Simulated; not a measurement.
# O6Cu7N, LDA: a self-consistent calculation at fixed positions

Program: an electronic-structure code (development build), plane waves with its own PAW datasets. The cell is a known structure type with other elements put in, at an estimated volume. It was generated, and needn't be a real material.

## Input

Lengths are in Å, energies in eV and positions fractional. Keys for the starting density, mixing and convergence are left out.

```yaml
crystal:
  lattice:
    - [0.0, 4.5514393, 4.5514393]
    - [4.5514393, 0.0, 4.5514393]
    - [4.5514393, 4.5514393, 0.0]
  atoms:
    - { symbol: O, position: [0.25, 0.25, 0.25] }
    - { symbol: Cu, position: [0.5, 0.0, 0.0] }
    - { symbol: Cu, position: [0.5, 0.0, 0.5] }
    - { symbol: Cu, position: [0.0, 0.5, 0.5] }
    - { symbol: Cu, position: [0.0, 0.5, 0.0] }
    - { symbol: Cu, position: [0.5, 0.5, 0.0] }
    - { symbol: Cu, position: [0.0, 0.0, 0.5] }
    - { symbol: O, position: [0.75, 0.75, 0.75] }
    - { symbol: Cu, position: [0.5, 0.5, 0.5] }
    - { symbol: O, position: [0.125, 0.125, 0.125] }
    - { symbol: O, position: [0.625, 0.125, 0.125] }
    - { symbol: O, position: [0.125, 0.125, 0.625] }
    - { symbol: O, position: [0.125, 0.625, 0.125] }
    - { symbol: "N", position: [0.0, 0.0, 0.0] }
kpoints:
  mp_grid: { grid: [4, 4, 4], shift: [0.0, 0.0, 0.0] }
magnetization:
  spin_polarized: false
scf:
  occupations: { method: fermi_dirac }
  lower_state_search: "off"
hamiltonian:
  pseudopotentials: { kind: paw }
  xc: lda
basis:
  ecutwfc: 420
```

## Result

- Free energy: -49569.9993 eV per cell, -3540.7142 eV per atom (its zero depends on the PAW datasets)
- Energy extrapolated to zero smearing: -49569.8327 eV per cell
- Valence electrons: 174
- k-points at the start of the run: 8
- Spin: not polarised

Electrons near each atom are the smooth valence density's integral over a sphere (radii in Å: O 0.95, Cu 1.40, N 1.02). The spheres may overlap, only waves up to 11 Å⁻¹ are summed, and the values aren't ionic charges.

| Atom | Electrons |
|---|---|
| O 1 | 5.42 |
| Cu 2 | 18.54 |
| Cu 3 | 18.54 |
| Cu 4 | 18.54 |
| Cu 5 | 18.54 |
| Cu 6 | 18.54 |
| Cu 7 | 18.54 |
| O 8 | 5.40 |
| Cu 9 | 18.02 |
| O 10 | 5.50 |
| O 11 | 5.50 |
| O 12 | 5.50 |
| O 13 | 5.50 |
| N 14 | 4.17 |

Long-wave Fourier components of the smooth valence density, as its integral over the cell times exp(-iG·r), in electrons:

| h k l | d, Å | Re | Im |
|---|---|---|---|
| 0 0 1 | 5.255 | -5.23 | -7.57 |
| 0 1 0 | 5.255 | -5.23 | -7.57 |
| 1 0 0 | 5.255 | -5.23 | -7.57 |
| 1 1 1 | 5.255 | -5.23 | 7.57 |
| 0 1 1 | 4.551 | -23.0 | 0.00 |
| 1 0 1 | 4.551 | -23.0 | 0.00 |
| 1 1 0 | 4.551 | -23.0 | 0.00 |
| 0 1 -1 | 3.218 | -2.53 | 0.00 |
| 1 0 -1 | 3.218 | -2.53 | 0.00 |
| 1 1 2 | 3.218 | -2.53 | 0.00 |
| 1 2 1 | 3.218 | -2.53 | 0.00 |
| 1 -1 0 | 3.218 | -2.53 | 0.00 |
| 2 1 1 | 3.218 | -2.53 | 0.00 |
| 0 1 2 | 2.745 | -16.9 | -5.87 |

This state isn't known to be the ground state.
